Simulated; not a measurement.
# Ce2Co4WH3, BLYP: a self-consistent calculation at fixed positions

Program: an electronic-structure code (development build), plane waves with its own PAW datasets. The cell is a crystal's, with a point defect. It was generated, and needn't be a real material.

## Input

Lengths are in Å, energies in eV and positions fractional. Keys for the starting density, mixing and convergence are left out.

```yaml
crystal:
  lattice:
    - [-1.996247, 1.860233, 5.239766]
    - [3.761137, -0.053241, -0.063047]
    - [-0.106482, 7.413124, -0.027848]
  symmetry: { detect: false, time_reversal: true }
  atoms:
    - { symbol: Ce, position: [0.01219, 0.048963, 0.992019], spin: 1.0 }
    - { symbol: Ce, position: [0.015788, 0.005795, 0.50244], spin: 1.0 }
    - { symbol: Co, position: [0.481244, 0.273705, 0.629566], spin: 3.0 }
    - { symbol: Co, position: [0.520347, 0.264208, 0.121577], spin: 3.0 }
    - { symbol: Co, position: [0.469714, 0.728135, 0.877969], spin: 3.0 }
    - { symbol: Co, position: [0.491256, 0.713982, 0.382472], spin: 3.0 }
    - { symbol: W, position: [0.744831, 0.383333, 0.322027], spin: 1.0 }
    - { symbol: H, position: [0.72408, 0.351144, 0.827183] }
    - { symbol: H, position: [0.241159, 0.613309, 0.183946] }
    - { symbol: H, position: [0.258399, 0.634241, 0.678748] }
kpoints:
  mp_grid: { grid: [4, 5, 3], shift: [0.0, 0.5, 0.5] }
magnetization:
  spin_polarized: true
scf:
  occupations: { method: fermi_dirac, width: 0.0811 }
  lower_state_search: standard
hamiltonian:
  pseudopotentials: { kind: paw }
  xc: blyp
basis:
  ecutwfc: 420
```

## Result

- Free energy: -44179.5394 eV per cell, -4417.9539 eV per atom (its zero depends on the PAW datasets)
- Energy extrapolated to zero smearing: -44179.3501 eV per cell
- Valence electrons: 109
- k-points at the start of the run: 31
- Spin: collinear
- Total spin moment of the cell: about 1.4 μB

Electrons near each atom are the smooth valence density's integral over a sphere (radii in Å: Ce 1.40, Co 1.39, W 1.40, H 0.66). The spheres may overlap, only waves up to 11 Å⁻¹ are summed, and the values aren't ionic charges. The spin moments are the program's own, from other spheres that don't overlap.

| Atom | Electrons | Spin moment, μB |
|---|---|---|
| Ce 1 | 9.42 | -0.54 |
| Ce 2 | 9.44 | 0.41 |
| Co 3 | 16.83 | 0.39 |
| Co 4 | 16.81 | 0.35 |
| Co 5 | 16.41 | 0.97 |
| Co 6 | 17.12 | -0.11 |
| W 7 | 13.00 | 0.00 |
| H 8 | 0.56 | 0.00 |
| H 9 | 0.55 | 0.00 |
| H 10 | 0.57 | 0.00 |

Long-wave Fourier components of the smooth valence density, as its integral over the cell times exp(-iG·r), in electrons:

| h k l | d, Å | Re | Im |
|---|---|---|---|
| 0 0 1 | 7.001 | -4.74 | -8.79 |
| 1 0 0 | 5.213 | -44.2 | 5.23 |
| 1 0 1 | 5.049 | 13.4 | -3.10 |
| 1 0 -1 | 3.647 | -11.1 | -2.16 |
| 1 -1 0 | 3.575 | 9.23 | -4.92 |
| 0 0 2 | 3.501 | 6.47 | 6.63 |
| 0 1 0 | 3.498 | -4.79 | -7.60 |
| 1 0 2 | 3.482 | 5.13 | -5.56 |
| 1 -1 1 | 3.362 | -8.58 | 8.81 |
| 0 1 1 | 3.256 | -0.78 | 5.52 |
| 1 -1 -1 | 3.031 | 1.94 | -2.18 |
| 0 1 -1 | 3.016 | 7.24 | -4.97 |
| 2 0 1 | 2.756 | -4.55 | 4.05 |
| 1 -1 2 | 2.677 | -31.4 | 1.07 |

This state isn't known to be the ground state. An open f shell has many self-consistent states, and a run often ends in a higher one.
